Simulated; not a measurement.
# PbO6Li8F, PBE: a self-consistent calculation at fixed positions

Program: an electronic-structure code (development build), plane waves with its own PAW datasets. The cell is a crystal's, with a point defect. It was generated, and needn't be a real material.

## Input

Lengths are in Å, energies in eV and positions fractional. Keys for the starting density, mixing and convergence are left out.

```yaml
crystal:
  lattice:
    - [5.572989, 0.037146, -0.013433]
    - [-2.754326, 4.839446, 0.010238]
    - [-0.034072, -3.234855, 5.197823]
  atoms:
    - { symbol: Pb, position: [0.006262, 0.003579, 0.992903] }
    - { symbol: O, position: [0.374119, 0.14887, 0.243575] }
    - { symbol: O, position: [0.117916, 0.499385, 0.272162] }
    - { symbol: O, position: [0.764001, 0.868884, 0.261202] }
    - { symbol: O, position: [0.613063, 0.829204, 0.746733] }
    - { symbol: O, position: [0.888354, 0.501825, 0.751745] }
    - { symbol: O, position: [0.23816, 0.140274, 0.730175] }
    - { symbol: Li, position: [0.323088, 0.689257, 0.062165] }
    - { symbol: Li, position: [0.628229, 0.28035, 0.97601] }
    - { symbol: Li, position: [0.480361, 0.583641, 0.347917] }
    - { symbol: Li, position: [0.766507, 0.257983, 0.359585] }
    - { symbol: Li, position: [0.112332, 0.902493, 0.369128] }
    - { symbol: Li, position: [0.504207, 0.395361, 0.631973] }
    - { symbol: Li, position: [0.23301, 0.728922, 0.643458] }
    - { symbol: Li, position: [0.894727, 0.121945, 0.644135] }
    - { symbol: F, position: [0.141394, 0.251639, 0.360494] }
kpoints:
  mp_grid: { grid: [4, 4, 4], shift: [0.5, 0.5, 0.0] }
magnetization:
  spin_polarized: false
scf:
  occupations: { method: fermi_dirac, width: 0.0214 }
  lower_state_search: "off"
hamiltonian:
  pseudopotentials: { kind: paw }
  xc: pbe
basis:
  ecutwfc: 420
```

## Result

- Free energy: -17757.6626 eV per cell, -1109.8539 eV per atom (its zero depends on the PAW datasets)
- Energy extrapolated to zero smearing: -17757.6550 eV per cell
- Valence electrons: 81
- k-points at the start of the run: 32
- Spin: not polarised

Electrons near each atom are the smooth valence density's integral over a sphere (radii in Å: Pb 1.40, O 0.95, Li 1.40, F 0.96). The spheres may overlap, only waves up to 11 Å⁻¹ are summed, and the values aren't ionic charges.

| Atom | Electrons |
|---|---|
| Pb 1 | 12.55 |
| O 2 | 5.75 |
| O 3 | 5.71 |
| O 4 | 5.69 |
| O 5 | 5.69 |
| O 6 | 5.66 |
| O 7 | 5.68 |
| Li 8 | 3.01 |
| Li 9 | 2.84 |
| Li 10 | 4.37 |
| Li 11 | 3.77 |
| Li 12 | 4.36 |
| Li 13 | 4.17 |
| Li 14 | 3.78 |
| Li 15 | 3.94 |
| F 16 | 6.97 |

Long-wave Fourier components of the smooth valence density, as its integral over the cell times exp(-iG·r), in electrons:

| h k l | d, Å | Re | Im |
|---|---|---|---|
| 0 0 1 | 5.200 | 0.41 | -4.91 |
| 1 0 0 | 4.637 | 12.2 | -6.37 |
| 0 1 -1 | 4.636 | 13.4 | 4.06 |
| 1 -1 0 | 4.600 | 14.8 | 4.16 |
| 1 0 -1 | 4.132 | 11.4 | 5.46 |
| 0 1 0 | 4.126 | 9.67 | -6.58 |
| 1 -1 1 | 4.083 | 9.34 | -6.34 |
| 0 1 -2 | 3.039 | 0.20 | 0.47 |
| 1 0 1 | 3.037 | -3.49 | 0.89 |
| 1 -1 -1 | 3.036 | -2.75 | -0.45 |
| 1 1 -1 | 2.816 | -2.49 | -0.57 |
| 2 -1 0 | 2.786 | -1.95 | -0.92 |
| 1 -2 1 | 2.784 | -2.72 | 0.59 |
| 1 0 -2 | 2.630 | 3.40 | -4.59 |

This state isn't known to be the ground state.
